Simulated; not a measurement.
# C3B6Nd7, PBE: a self-consistent calculation at fixed positions

Program: an electronic-structure code (development build), plane waves with its own PAW datasets. The cell is a known structure type with other elements put in, then strained and with its atoms displaced. It was generated, and needn't be a real material.

## Input

Lengths are in Å, energies in eV and positions fractional. Keys for the starting density, mixing and convergence are left out.

```yaml
crystal:
  lattice:
    - [3.696393, 0.014788, -0.010191]
    - [1.769961, -19.583053, 0.036496]
    - [0.010544, 0.008134, -3.840269]
  atoms:
    - { symbol: C, position: [0.073784, 0.871169, 0.005069] }
    - { symbol: C, position: [0.918722, 0.136909, 0.003769] }
    - { symbol: B, position: [0.192884, 0.638876, 0.509446] }
    - { symbol: B, position: [0.841565, 0.359618, 0.507207] }
    - { symbol: Nd, position: [0.574334, 0.866252, 0.513748] }
    - { symbol: Nd, position: [0.411031, 0.130322, 0.487283] }
    - { symbol: B, position: [0.771338, 0.473558, 0.511753] }
    - { symbol: B, position: [0.219424, 0.525233, 0.50325] }
    - { symbol: B, position: [0.637339, 0.698092, 0.507206] }
    - { symbol: B, position: [0.389645, 0.297965, 0.479329] }
    - { symbol: Nd, position: [0.996543, 0.999207, 0.975335] }
    - { symbol: Nd, position: [0.711433, 0.578654, 0.000117] }
    - { symbol: Nd, position: [0.301145, 0.418923, 0.01848] }
    - { symbol: Nd, position: [0.157038, 0.735735, 0.000722] }
    - { symbol: Nd, position: [0.846938, 0.26318, 0.007228] }
    - { symbol: C, position: [0.490315, 0.997157, 0.513026] }
kpoints:
  mp_grid: { grid: [5, 1, 5], shift: [0.5, 0.0, 0.5] }
magnetization:
  spin_polarized: false
scf:
  occupations: { method: fermi_dirac }
  lower_state_search: "off"
hamiltonian:
  pseudopotentials: { kind: paw }
  xc: pbe
basis:
  ecutwfc: 420
```

## Result

- Free energy: -52994.9127 eV per cell, -3312.1820 eV per atom (its zero depends on the PAW datasets)
- Energy extrapolated to zero smearing: -52993.2011 eV per cell
- Valence electrons: 128
- k-points at the start of the run: 13
- Spin: not polarised

Electrons near each atom are the smooth valence density's integral over a sphere (radii in Å: C 1.06, B 1.15, Nd 1.40). The spheres may overlap, only waves up to 11 Å⁻¹ are summed, and the values aren't ionic charges.

| Atom | Electrons |
|---|---|
| C 1 | 3.53 |
| C 2 | 3.54 |
| B 3 | 2.53 |
| B 4 | 2.51 |
| Nd 5 | 11.53 |
| Nd 6 | 11.52 |
| B 7 | 2.55 |
| B 8 | 2.55 |
| B 9 | 2.52 |
| B 10 | 2.53 |
| Nd 11 | 11.54 |
| Nd 12 | 11.54 |
| Nd 13 | 11.54 |
| Nd 14 | 11.61 |
| Nd 15 | 11.66 |
| C 16 | 3.53 |

Long-wave Fourier components of the smooth valence density, as its integral over the cell times exp(-iG·r), in electrons:

| h k l | d, Å | Re | Im |
|---|---|---|---|
| 0 1 0 | 19.590 | 3.69 | -0.05 |
| 0 2 0 | 9.795 | 1.93 | 0.22 |
| 0 3 0 | 6.530 | -0.41 | 0.46 |
| 0 4 0 | 4.897 | -1.70 | 0.37 |
| 0 5 0 | 3.918 | 0.48 | 0.57 |
| 0 0 1 | 3.840 | 17.4 | 0.22 |
| 0 1 -1 | 3.772 | -8.86 | -2.41 |
| 0 1 1 | 3.765 | -13.2 | 1.82 |
| 1 0 0 | 3.683 | 0.44 | -0.39 |
| 1 1 0 | 3.677 | 4.21 | -0.95 |
| 0 2 -1 | 3.580 | -0.84 | -1.56 |
| 0 2 1 | 3.570 | -1.41 | 1.70 |
| 1 -1 0 | 3.564 | -1.27 | -0.31 |
| 1 2 0 | 3.549 | -0.26 | -0.64 |

This state isn't known to be the ground state.
